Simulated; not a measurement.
# OCCl4, a composed functional: a self-consistent calculation at fixed positions

Program: an electronic-structure code (development build), plane waves with its own PAW datasets. The system is an isolated atom, molecule or cluster in a periodic box.

## Input

Lengths are in Å, energies in eV and positions fractional. Keys for the starting density, mixing and convergence are left out.

```yaml
crystal:
  lattice:
    - [10.705651, 0.0, 0.0]
    - [0.0, 10.027886, 0.0]
    - [0.0, 0.0, 11.917593]
  atoms:
    - { symbol: O, position: [0.491641339, 0.609185194, 0.466370464] }
    - { symbol: C, position: [0.500369995, 0.490385181, 0.520295971] }
    - { symbol: Cl, position: [0.477544703, 0.593513427, 0.328845447] }
    - { symbol: Cl, position: [0.517745854, 0.521308608, 0.671154553] }
    - { symbol: Cl, position: [0.366072661, 0.390814806, 0.501343922] }
    - { symbol: Cl, position: [0.633927339, 0.397673166, 0.476868957] }
kpoints:
  mp_grid: { grid: [1, 1, 1], shift: [0, 0, 0] }
magnetization:
  spin_polarized: false
scf:
  occupations: { method: fermi_dirac }
hamiltonian:
  pseudopotentials: { kind: paw }
  xc:
    exchange: pbe
    correlation: pbe
    exx: { coeff: 0.369, omega: 0.288 }
basis:
  ecutwfc: 420
```

## Result

- Free energy: -5137.6795 eV per cell, -856.2799 eV per atom (its zero depends on the PAW datasets)
- Valence electrons: 38
- k-points at the start of the run: 1
- Spin: not polarised

Electrons near each atom are the smooth valence density's integral over a sphere (radii in Å: O 0.95, C 1.06, Cl 1.28). The spheres may overlap, only waves up to 11 Å⁻¹ are summed, and the values aren't ionic charges.

| Atom | Electrons |
|---|---|
| O 1 | 5.95 |
| C 2 | 4.53 |
| Cl 3 | 6.45 |
| Cl 4 | 6.28 |
| Cl 5 | 6.37 |
| Cl 6 | 6.35 |

Long-wave Fourier components of the smooth valence density, as the integral over the cell of the density times exp(-iG·r), in electrons:

| h k l | d, Å | Re | Im |
|---|---|---|---|
| 0 0 1 | 11.918 | -29.2 | -1.60 |
| 1 0 0 | 10.706 | -31.5 | -0.48 |
| 0 1 0 | 10.028 | -30.5 | -0.13 |
| 1 0 1 | 7.964 | 22.8 | 1.66 |
| 1 0 -1 | 7.964 | 24.2 | -0.83 |
| 0 1 1 | 7.673 | 25.6 | 2.51 |
| 0 1 -1 | 7.673 | 20.5 | 2.05 |
| 1 1 0 | 7.319 | 25.9 | -2.29 |
| 1 -1 0 | 7.319 | 25.1 | 2.55 |
| 1 1 1 | 6.237 | -20.8 | -0.80 |
| 1 1 -1 | 6.237 | -17.1 | 1.07 |
| 1 -1 1 | 6.237 | -15.3 | 0.46 |
| 1 -1 -1 | 6.237 | -21.8 | -1.32 |
| 0 0 2 | 5.959 | 13.2 | 2.93 |

This state isn't known to be the ground state.
